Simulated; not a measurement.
# Na4S4C4N4, PBE: a self-consistent calculation at fixed positions

Program: an electronic-structure code (development build), plane waves with its own PAW datasets. The cell is strained, with displaced atoms. It was generated, and needn't be a real material.

## Input

Lengths are in Å, energies in eV and positions fractional. Keys for the starting density, mixing and convergence are left out.

```yaml
crystal:
  lattice:
    - [13.373805, -0.223782, -0.042073]
    - [-0.068406, 4.24027, -0.006188]
    - [-0.017798, -0.008564, 5.89218]
  atoms:
    - { symbol: Na, position: [0.390475, 0.2594, 0.936136] }
    - { symbol: Na, position: [0.109547, 0.747703, 0.426872] }
    - { symbol: Na, position: [0.894604, 0.252178, 0.567597] }
    - { symbol: Na, position: [0.608534, 0.74141, 0.067337] }
    - { symbol: S, position: [0.187225, 0.245153, 0.117163] }
    - { symbol: S, position: [0.312972, 0.747, 0.612787] }
    - { symbol: S, position: [0.685861, 0.253589, 0.391532] }
    - { symbol: S, position: [0.815804, 0.754785, 0.886179] }
    - { symbol: C, position: [0.11797, 0.238846, 0.875413] }
    - { symbol: C, position: [0.390753, 0.747827, 0.370876] }
    - { symbol: C, position: [0.614444, 0.247979, 0.62393] }
    - { symbol: C, position: [0.883649, 0.752626, 0.125049] }
    - { symbol: "N", position: [0.062564, 0.24019, 0.714482] }
    - { symbol: "N", position: [0.435763, 0.748251, 0.205619] }
    - { symbol: "N", position: [0.558328, 0.249028, 0.800423] }
    - { symbol: "N", position: [0.937465, 0.750589, 0.293674] }
kpoints:
  mp_grid: { grid: [2, 4, 3], shift: [0.5, 0.5, 0.0] }
magnetization:
  spin_polarized: false
scf:
  occupations: { method: fermi_dirac }
  lower_state_search: "off"
hamiltonian:
  pseudopotentials: { kind: paw }
  xc: pbe
basis:
  ecutwfc: 420
```

## Result

- Free energy: -12098.4491 eV per cell, -756.1531 eV per atom (its zero depends on the PAW datasets)
- Energy extrapolated to zero smearing: -12098.4491 eV per cell
- Valence electrons: 96
- k-points at the start of the run: 12
- Spin: not polarised

Electrons near each atom are the smooth valence density's integral over a sphere (radii in Å: Na 1.40, S 1.32, C 1.06, N 1.02). The spheres may overlap, only waves up to 11 Å⁻¹ are summed, and the values aren't ionic charges.

| Atom | Electrons |
|---|---|
| Na 1 | 8.22 |
| Na 2 | 8.21 |
| Na 3 | 8.21 |
| Na 4 | 8.20 |
| S 5 | 5.56 |
| S 6 | 5.44 |
| S 7 | 5.58 |
| S 8 | 5.59 |
| C 9 | 4.65 |
| C 10 | 4.76 |
| C 11 | 4.38 |
| C 12 | 4.60 |
| N 13 | 5.24 |
| N 14 | 5.37 |
| N 15 | 5.05 |
| N 16 | 5.19 |

Long-wave Fourier components of the smooth valence density, as its integral over the cell times exp(-iG·r), in electrons:

| h k l | d, Å | Re | Im |
|---|---|---|---|
| 1 0 0 | 13.368 | -0.04 | -0.41 |
| 2 0 0 | 6.684 | 7.87 | 0.23 |
| 0 0 1 | 5.892 | 0.50 | -0.41 |
| 1 0 -1 | 5.404 | -14.2 | -0.28 |
| 1 0 1 | 5.379 | -14.6 | -0.13 |
| 3 0 0 | 4.456 | -0.30 | 0.36 |
| 2 0 -1 | 4.434 | 0.33 | 0.03 |
| 2 0 1 | 4.406 | -0.36 | 0.25 |
| 0 1 0 | 4.239 | -0.47 | 0.04 |
| 1 -1 0 | 4.079 | 1.39 | -0.05 |
| 1 1 0 | 4.003 | 0.79 | -0.16 |
| 2 -1 0 | 3.634 | 3.17 | -0.26 |
| 3 0 -1 | 3.565 | -3.14 | -0.42 |
| 3 0 1 | 3.543 | -3.93 | -0.15 |

This state isn't known to be the ground state.
